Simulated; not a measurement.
# I2Cs2H2, a composed functional: a self-consistent calculation at fixed positions

Program: an electronic-structure code (development build), plane waves with its own PAW datasets. The cell is a known structure type with other elements put in, at an estimated volume. It was generated, and needn't be a real material.

## Input

Lengths are in Å, energies in eV and positions fractional. Keys for the starting density, mixing and convergence are left out.

```yaml
crystal:
  lattice:
    - [4.888417, 0.0, 0.0]
    - [0.0, 4.888417, 0.0]
    - [0.0, 0.0, 8.035413]
  atoms:
    - { symbol: I, position: [0.25, 0.25, 0.6578] }
    - { symbol: I, position: [0.75, 0.75, 0.3422] }
    - { symbol: Cs, position: [0.25, 0.25, 0.1767] }
    - { symbol: Cs, position: [0.75, 0.75, 0.8233] }
    - { symbol: H, position: [0.75, 0.25, 0.0] }
    - { symbol: H, position: [0.25, 0.75, 0.0] }
kpoints:
  mp_grid: { grid: [4, 4, 3], shift: [0.5, 0.5, 0.0] }
magnetization:
  spin_polarized: false
scf:
  occupations: { method: fermi_dirac }
  lower_state_search: "off"
hamiltonian:
  pseudopotentials: { kind: paw }
  xc: { exchange: r2scan, correlation: pbe }
basis:
  ecutwfc: 500
```

## Result

- Free energy: -26458.9461 eV per cell, -4409.8243 eV per atom (its zero depends on the PAW datasets)
- Energy extrapolated to zero smearing: -26458.8435 eV per cell
- Valence electrons: 54
- k-points at the start of the run: 6
- Spin: not polarised

Electrons near each atom are the smooth valence density's integral over a sphere (radii in Å: I 1.40, Cs 1.40, H 0.66). The spheres may overlap, only waves up to 11 Å⁻¹ are summed, and the values aren't ionic charges.

| Atom | Electrons |
|---|---|
| I 1 | 15.05 |
| I 2 | 15.05 |
| Cs 3 | 6.71 |
| Cs 4 | 6.71 |
| H 5 | 0.53 |
| H 6 | 0.53 |

Long-wave Fourier components of the smooth valence density, as its integral over the cell times exp(-iG·r), in electrons:

| h k l | d, Å | Re | Im |
|---|---|---|---|
| 0 0 1 | 8.035 | -8.57 | 0.00 |
| 0 1 1 | 4.176 | 12.6 | 0.00 |
| 0 1 -1 | 4.176 | -12.6 | 0.00 |
| 1 0 1 | 4.176 | 12.6 | 0.00 |
| 1 0 -1 | 4.176 | -12.6 | 0.00 |
| 0 0 2 | 4.018 | -14.0 | 0.00 |
| 1 1 0 | 3.457 | -28.7 | 0.00 |
| 1 -1 0 | 3.457 | 28.7 | 0.00 |
| 1 1 1 | 3.175 | 10.1 | 0.00 |
| 1 1 -1 | 3.175 | 10.1 | 0.00 |
| 1 -1 1 | 3.175 | -10.1 | 0.00 |
| 1 -1 -1 | 3.175 | -10.1 | 0.00 |
| 0 1 2 | 3.104 | -24.1 | 0.00 |
| 0 1 -2 | 3.104 | 24.1 | 0.00 |

This state isn't known to be the ground state.
